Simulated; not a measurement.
# Sb2Te2I2, a composed functional: a self-consistent calculation at fixed positions

Program: an electronic-structure code (development build), plane waves with its own PAW datasets. The cell matches entry 1008205 of the Crystallography Open Database, at 0.996 times its volume per atom.

## Input

Lengths are in Å, energies in eV and positions fractional. Keys for the starting density, mixing and convergence are left out.

```yaml
crystal:
  lattice:
    - [7.560587, 0.0, 0.0]
    - [0.408611, 5.957683, 3.926552]
    - [-1.176695, -1.014457, 3.926552]
  atoms:
    - { symbol: Sb, position: [0.75337, 0.51507, 0.61913] }
    - { symbol: Sb, position: [0.24663, 0.48493, 0.38087] }
    - { symbol: Te, position: [0.09445, 0.25352, 0.92048] }
    - { symbol: Te, position: [0.90555, 0.74648, 0.07952] }
    - { symbol: I, position: [0.63647, 0.20036, 0.21804] }
    - { symbol: I, position: [0.36353, 0.79964, 0.78196] }
kpoints:
  mp_grid: { grid: [3, 3, 5], shift: [0.5, 0.0, 0.5] }
magnetization:
  spin_polarized: false
scf:
  occupations: { method: fermi_dirac }
  lower_state_search: "off"
hamiltonian:
  pseudopotentials: { kind: paw }
  xc: { exchange: r2scan, correlation: pbesol }
basis:
  ecutwfc: 500
```

## Result

- Free energy: -42102.5296 eV per cell, -7017.0883 eV per atom (its zero depends on the PAW datasets)
- Energy extrapolated to zero smearing: -42102.5295 eV per cell
- Valence electrons: 96
- k-points at the start of the run: 23
- Spin: not polarised

Electrons near each atom are the smooth valence density's integral over a sphere (radii in Å: Sb 1.40, Te 1.40, I 1.40). The spheres may overlap, only waves up to 11 Å⁻¹ are summed, and the values aren't ionic charges.

| Atom | Electrons |
|---|---|
| Sb 1 | 12.89 |
| Sb 2 | 12.89 |
| Te 3 | 14.09 |
| Te 4 | 14.09 |
| I 5 | 15.08 |
| I 6 | 15.08 |

Long-wave Fourier components of the smooth valence density, as the integral over the cell of the density times exp(-iG·r), in electrons:

| h k l | d, Å | Re | Im |
|---|---|---|---|
| 1 0 0 | 7.177 | 4.18 | 0.00 |
| 0 1 0 | 6.750 | -17.4 | 0.00 |
| 1 1 0 | 5.338 | -3.25 | 0.00 |
| 1 -1 0 | 4.582 | -9.46 | 0.00 |
| 1 0 -1 | 3.927 | 3.10 | 0.00 |
| 0 1 1 | 3.927 | 3.10 | 0.00 |
| 0 0 1 | 3.837 | 9.26 | 0.00 |
| 1 -1 -1 | 3.834 | 9.26 | 0.00 |
| 2 0 0 | 3.588 | -15.2 | 0.00 |
| 2 1 0 | 3.389 | -22.3 | 0.00 |
| 0 2 0 | 3.375 | -19.7 | 0.00 |
| 1 2 0 | 3.250 | 9.02 | 0.00 |
| 1 1 1 | 3.154 | 31.5 | 0.00 |
| 2 0 -1 | 3.153 | 31.5 | 0.00 |

This state isn't known to be the ground state.
